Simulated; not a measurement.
# RbH3CO, r2SCAN: a self-consistent calculation at fixed positions

Program: an electronic-structure code (development build), plane waves with its own PAW datasets. The system is an isolated atom, molecule or cluster in a periodic box.

## Input

Lengths are in Å, energies in eV and positions fractional. Keys for the starting density, mixing and convergence are left out.

```yaml
crystal:
  lattice:
    - [12.011472, 0.0, 0.0]
    - [0.0, 11.417762, 0.0]
    - [0.0, 0.0, 13.167115]
  atoms:
    - { symbol: Rb, position: [0.481081522, 0.553864598, 0.425311831] }
    - { symbol: H, position: [0.669829099, 0.631341012, 0.435333251] }
    - { symbol: H, position: [0.480472542, 0.347339397, 0.380245953] }
    - { symbol: H, position: [0.36499475, 0.652660603, 0.301192669] }
    - { symbol: C, position: [0.376396233, 0.580655594, 0.621798988] }
    - { symbol: O, position: [0.330170901, 0.583872845, 0.698807331] }
kpoints:
  mp_grid: { grid: [1, 1, 1], shift: [0.0, 0.0, 0.0] }
magnetization:
  spin_polarized: false
scf:
  occupations: { method: fermi_dirac }
  lower_state_search: "off"
hamiltonian:
  pseudopotentials: { kind: paw }
  xc: r2scan
basis:
  ecutwfc: 500
```

## Result

- Free energy: -4137.4855 eV per cell, -689.5809 eV per atom (its zero depends on the PAW datasets)
- Energy extrapolated to zero smearing: -4137.3372 eV per cell
- Valence electrons: 22
- k-points at the start of the run: 1
- Spin: not polarised

Electrons near each atom are the smooth valence density's integral over a sphere (radii in Å: Rb 1.40, H 0.66, C 1.06, O 0.95). The spheres may overlap, only waves up to 11 Å⁻¹ are summed, and the values aren't ionic charges.

| Atom | Electrons |
|---|---|
| Rb 1 | 7.48 |
| H 2 | 0.50 |
| H 3 | 0.50 |
| H 4 | 0.50 |
| C 5 | 4.61 |
| O 6 | 5.94 |

Long-wave Fourier components of the smooth valence density, as its integral over the cell times exp(-iG·r), in electrons:

| h k l | d, Å | Re | Im |
|---|---|---|---|
| 0 0 1 | 13.167 | -14.1 | 2.17 |
| 1 0 0 | 12.011 | -16.0 | -8.73 |
| 0 1 0 | 11.418 | -18.0 | 8.27 |
| 1 0 1 | 8.874 | 16.8 | 4.40 |
| 1 0 -1 | 8.874 | 5.52 | 2.98 |
| 0 1 1 | 8.626 | 9.43 | -7.13 |
| 0 1 -1 | 8.626 | 13.9 | -2.53 |
| 1 1 0 | 8.275 | 17.1 | 2.07 |
| 1 -1 0 | 8.275 | 9.27 | 12.5 |
| 1 1 1 | 7.007 | -14.7 | 2.59 |
| 1 1 -1 | 7.007 | -6.75 | -2.33 |
| 1 -1 1 | 7.007 | -13.8 | -9.64 |
| 1 -1 -1 | 7.007 | -2.11 | -3.51 |
| 0 0 2 | 6.584 | -0.08 | 1.52 |

This state isn't known to be the ground state.
